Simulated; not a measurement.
# Au2Pb2Cl2O8, a composed functional: a self-consistent calculation at fixed positions

Program: an electronic-structure code (development build), plane waves with its own PAW datasets. The cell is a known structure type with other elements put in, at an estimated volume. It was generated, and needn't be a real material.

## Input

Lengths are in Å, energies in eV and positions fractional. Keys for the starting density, mixing and convergence are left out.

```yaml
crystal:
  lattice:
    - [5.690194, 0.0, 0.0]
    - [0.0, 9.455839, 0.0]
    - [0.0, 0.0, 4.473614]
  atoms:
    - { symbol: Au, position: [0.0, 0.13176, 0.24821] }
    - { symbol: Au, position: [0.5, 0.86824, 0.74821] }
    - { symbol: Pb, position: [0.5, 0.32266, 0.7156] }
    - { symbol: Pb, position: [0.0, 0.67734, 0.2156] }
    - { symbol: Cl, position: [0.5, 0.5359, 0.1625] }
    - { symbol: Cl, position: [0.0, 0.4641, 0.6625] }
    - { symbol: O, position: [0.0, 0.9567, 0.143] }
    - { symbol: O, position: [0.5, 0.0433, 0.643] }
    - { symbol: O, position: [0.2526, 0.2225, 0.139] }
    - { symbol: O, position: [0.2474, 0.7775, 0.639] }
    - { symbol: O, position: [0.7474, 0.2225, 0.139] }
    - { symbol: O, position: [0.7526, 0.7775, 0.639] }
    - { symbol: O, position: [0.0, 0.133, 0.622] }
    - { symbol: O, position: [0.5, 0.867, 0.122] }
kpoints:
  mp_grid: { grid: [3, 2, 4], shift: [0.0, 0.5, 0.0] }
magnetization:
  spin_polarized: false
scf:
  occupations: { method: fermi_dirac }
  lower_state_search: "off"
hamiltonian:
  pseudopotentials: { kind: paw }
  xc: { exchange: r2scan, correlation: pbe }
total_charge: -1
basis:
  ecutwfc: 500
```

## Result

- Free energy: -56842.6324 eV per cell, -4060.1880 eV per atom (its zero depends on the PAW datasets)
- Energy extrapolated to zero smearing: -56842.5097 eV per cell
- Valence electrons: 129
- k-points at the start of the run: 6
- Spin: not polarised

Electrons near each atom are the smooth valence density's integral over a sphere (radii in Å: Au 1.40, Pb 1.40, Cl 1.28, O 0.95). The spheres may overlap, only waves up to 11 Å⁻¹ are summed, and the values aren't ionic charges.

| Atom | Electrons |
|---|---|
| Au 1 | 20.00 |
| Au 2 | 20.00 |
| Pb 3 | 11.70 |
| Pb 4 | 11.70 |
| Cl 5 | 6.25 |
| Cl 6 | 6.25 |
| O 7 | 5.76 |
| O 8 | 5.76 |
| O 9 | 5.76 |
| O 10 | 5.76 |
| O 11 | 5.76 |
| O 12 | 5.76 |
| O 13 | 5.84 |
| O 14 | 5.84 |

Long-wave Fourier components of the smooth valence density, as its integral over the cell times exp(-iG·r), in electrons:

| h k l | d, Å | Re | Im |
|---|---|---|---|
| 0 1 0 | 9.456 | 23.2 | 0.00 |
| 1 1 0 | 4.875 | 0.00 | -10.7 |
| 1 -1 0 | 4.875 | 0.00 | 10.7 |
| 0 2 0 | 4.728 | -17.6 | 0.00 |
| 0 1 1 | 4.044 | -10.2 | -1.27 |
| 0 1 -1 | 4.044 | 10.2 | -1.27 |
| 1 2 0 | 3.636 | 0.00 | -40.4 |
| 1 -2 0 | 3.636 | 0.00 | 40.4 |
| 1 0 1 | 3.517 | -1.69 | -35.3 |
| 1 0 -1 | 3.517 | -1.69 | 35.3 |
| 1 1 1 | 3.296 | 3.70 | -18.8 |
| 1 1 -1 | 3.296 | 3.70 | 18.8 |
| 1 -1 1 | 3.296 | 3.70 | -18.8 |
| 1 -1 -1 | 3.296 | 3.70 | 18.8 |

This state isn't known to be the ground state.
